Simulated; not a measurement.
# O6HfNa2H6Cl, r2SCAN: a self-consistent calculation at fixed positions

Program: an electronic-structure code (development build), plane waves with its own PAW datasets. The cell is a crystal's, with a point defect. It was generated, and needn't be a real material.

## Input

Lengths are in Å, energies in eV and positions fractional. Keys for the starting density, mixing and convergence are left out.

```yaml
crystal:
  lattice:
    - [3.240364, 1.685978, 4.618768]
    - [-3.161937, 1.673655, 4.573579]
    - [0.028541, -3.543262, 4.663356]
  atoms:
    - { symbol: O, position: [0.571343, 0.864969, 0.324095] }
    - { symbol: O, position: [0.283261, 0.579688, 0.874815] }
    - { symbol: O, position: [0.894366, 0.296417, 0.59251] }
    - { symbol: O, position: [0.425843, 0.118928, 0.714233] }
    - { symbol: O, position: [0.703536, 0.425796, 0.14951] }
    - { symbol: O, position: [0.158457, 0.713413, 0.383964] }
    - { symbol: Hf, position: [0.451906, 0.506928, 0.527957] }
    - { symbol: Na, position: [0.834802, 0.827725, 0.832403] }
    - { symbol: Na, position: [0.179629, 0.162734, 0.1693] }
    - { symbol: H, position: [0.618822, 0.93836, 0.385553] }
    - { symbol: H, position: [0.392765, 0.612308, 0.938004] }
    - { symbol: H, position: [0.933953, 0.360646, 0.652875] }
    - { symbol: H, position: [0.372617, 0.074458, 0.651353] }
    - { symbol: H, position: [0.647931, 0.352848, 0.03942] }
    - { symbol: H, position: [0.045188, 0.652425, 0.365839] }
    - { symbol: Cl, position: [0.130405, 0.119667, 0.768438] }
kpoints:
  mp_grid: { grid: [4, 4, 4], shift: [0.5, 0.0, 0.5] }
magnetization:
  spin_polarized: false
scf:
  occupations: { method: fermi_dirac }
  lower_state_search: "off"
hamiltonian:
  pseudopotentials: { kind: paw }
  xc: r2scan
total_charge: 2
basis:
  ecutwfc: 500
```

## Result

- Free energy: -23307.0452 eV per cell, -1456.6903 eV per atom (its zero depends on the PAW datasets)
- Energy extrapolated to zero smearing: -23306.9508 eV per cell
- Valence electrons: 91
- k-points at the start of the run: 32
- Spin: not polarised

Electrons near each atom are the smooth valence density's integral over a sphere (radii in Å: O 0.95, Hf 1.40, Na 1.40, H 0.66, Cl 1.28). The spheres may overlap, only waves up to 11 Å⁻¹ are summed, and the values aren't ionic charges.

| Atom | Electrons |
|---|---|
| O 1 | 5.94 |
| O 2 | 5.88 |
| O 3 | 6.03 |
| O 4 | 6.28 |
| O 5 | 5.65 |
| O 6 | 5.91 |
| Hf 7 | 24.24 |
| Na 8 | 8.24 |
| Na 9 | 8.30 |
| H 10 | 1.43 |
| H 11 | 1.00 |
| H 12 | 1.87 |
| H 13 | 2.13 |
| H 14 | 0.73 |
| H 15 | 1.13 |
| Cl 16 | 7.26 |

Long-wave Fourier components of the smooth valence density, as its integral over the cell times exp(-iG·r), in electrons:

| h k l | d, Å | Re | Im |
|---|---|---|---|
| 1 0 0 | 5.085 | -15.8 | -12.0 |
| 0 1 0 | 5.025 | -15.7 | -1.66 |
| 0 0 1 | 4.929 | -18.7 | 8.09 |
| 1 1 1 | 4.617 | -28.0 | -2.07 |
| 1 0 1 | 4.338 | 19.3 | 5.89 |
| 0 1 1 | 4.294 | 18.9 | -1.14 |
| 1 1 0 | 4.118 | 14.1 | -0.86 |
| 1 -1 0 | 3.201 | 19.5 | 5.98 |
| 1 0 -1 | 3.064 | 15.6 | 4.19 |
| 0 1 -1 | 3.053 | 13.4 | -1.14 |
| 2 1 1 | 2.924 | 10.7 | 5.89 |
| 1 1 2 | 2.921 | 6.19 | 1.76 |
| 1 2 1 | 2.888 | 11.3 | -2.97 |
| 1 -1 1 | 2.686 | -4.41 | -1.77 |

This state isn't known to be the ground state.
